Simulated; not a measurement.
# CoK2O6H4, a composed functional: a self-consistent calculation at fixed positions

Program: an electronic-structure code (development build), plane waves with its own PAW datasets. The cell is a known structure type with other elements put in, then strained and with its atoms displaced. It was generated, and needn't be a real material.

## Input

Lengths are in Å, energies in eV and positions fractional. Keys for the starting density, mixing and convergence are left out.

```yaml
crystal:
  lattice:
    - [-0.069722, 5.656167, -0.011718]
    - [5.370424, -0.069722, 0.016601]
    - [2.636356, 2.8031, -4.673044]
  atoms:
    - { symbol: Co, position: [0.49411, 0.497325, 0.008762] }
    - { symbol: K, position: [0.247964, 0.758602, 0.497149] }
    - { symbol: K, position: [0.751123, 0.261584, 0.497158] }
    - { symbol: O, position: [0.31245, 0.321904, 0.38219] }
    - { symbol: O, position: [0.677413, 0.682029, 0.635097] }
    - { symbol: O, position: [0.755635, 0.756281, 0.992222] }
    - { symbol: O, position: [0.775402, 0.259893, 0.982968] }
    - { symbol: O, position: [0.239602, 0.234659, 0.005133] }
    - { symbol: O, position: [0.262989, 0.748637, 0.994099] }
    - { symbol: H, position: [0.888535, 0.875854, 0.998098] }
    - { symbol: H, position: [0.870057, 0.129602, 0.996837] }
    - { symbol: H, position: [0.122217, 0.119416, 0.008002] }
    - { symbol: H, position: [0.131194, 0.898647, 0.978818] }
kpoints:
  mp_grid: { grid: [4, 4, 4], shift: [0.0, 0.0, 0.0] }
magnetization:
  spin_polarized: false
scf:
  occupations: { method: gaussian, width: 0.1424 }
  lower_state_search: "off"
hamiltonian:
  pseudopotentials: { kind: paw }
  xc:
    exchange: { pbe: { weight: 1.0, kappa: 1.023, mu: 0.2145 } }
    correlation: pbe
basis:
  ecutwfc: 420
```

## Result

- Free energy: -11664.2169 eV per cell, -897.2475 eV per atom (its zero depends on the PAW datasets)
- Energy extrapolated to zero smearing: -11664.1150 eV per cell
- Valence electrons: 75
- k-points at the start of the run: 36
- Spin: not polarised

Electrons near each atom are the smooth valence density's integral over a sphere (radii in Å: Co 1.39, K 1.40, O 0.95, H 0.66). The spheres may overlap, only waves up to 11 Å⁻¹ are summed, and the values aren't ionic charges.

| Atom | Electrons |
|---|---|
| Co 1 | 17.92 |
| K 2 | 7.85 |
| K 3 | 7.85 |
| O 4 | 5.50 |
| O 5 | 5.49 |
| O 6 | 5.73 |
| O 7 | 5.82 |
| O 8 | 5.84 |
| O 9 | 5.64 |
| H 10 | 1.01 |
| H 11 | 1.31 |
| H 12 | 1.33 |
| H 13 | 0.79 |

Long-wave Fourier components of the smooth valence density, as its integral over the cell times exp(-iG·r), in electrons:

| h k l | d, Å | Re | Im |
|---|---|---|---|
| 1 0 1 | 4.848 | -16.4 | 0.40 |
| 1 0 0 | 4.830 | -15.9 | -0.76 |
| 0 0 1 | 4.675 | 17.8 | 0.33 |
| 0 1 0 | 4.668 | -16.7 | -0.28 |
| 0 1 1 | 4.644 | -15.7 | 0.75 |
| 1 -1 0 | 3.944 | 12.7 | 0.67 |
| 1 1 1 | 3.845 | 12.6 | -1.17 |
| 1 -1 1 | 3.025 | 17.4 | 0.57 |
| 1 -1 -1 | 3.004 | 17.2 | 2.07 |
| 1 1 0 | 2.972 | 17.5 | -1.84 |
| 1 1 2 | 2.968 | 16.6 | -0.87 |
| 2 0 1 | 2.827 | 12.8 | 1.67 |
| 1 0 2 | 2.734 | -3.14 | 0.34 |
| 1 0 -1 | 2.725 | -1.28 | -0.56 |

This state isn't known to be the ground state.
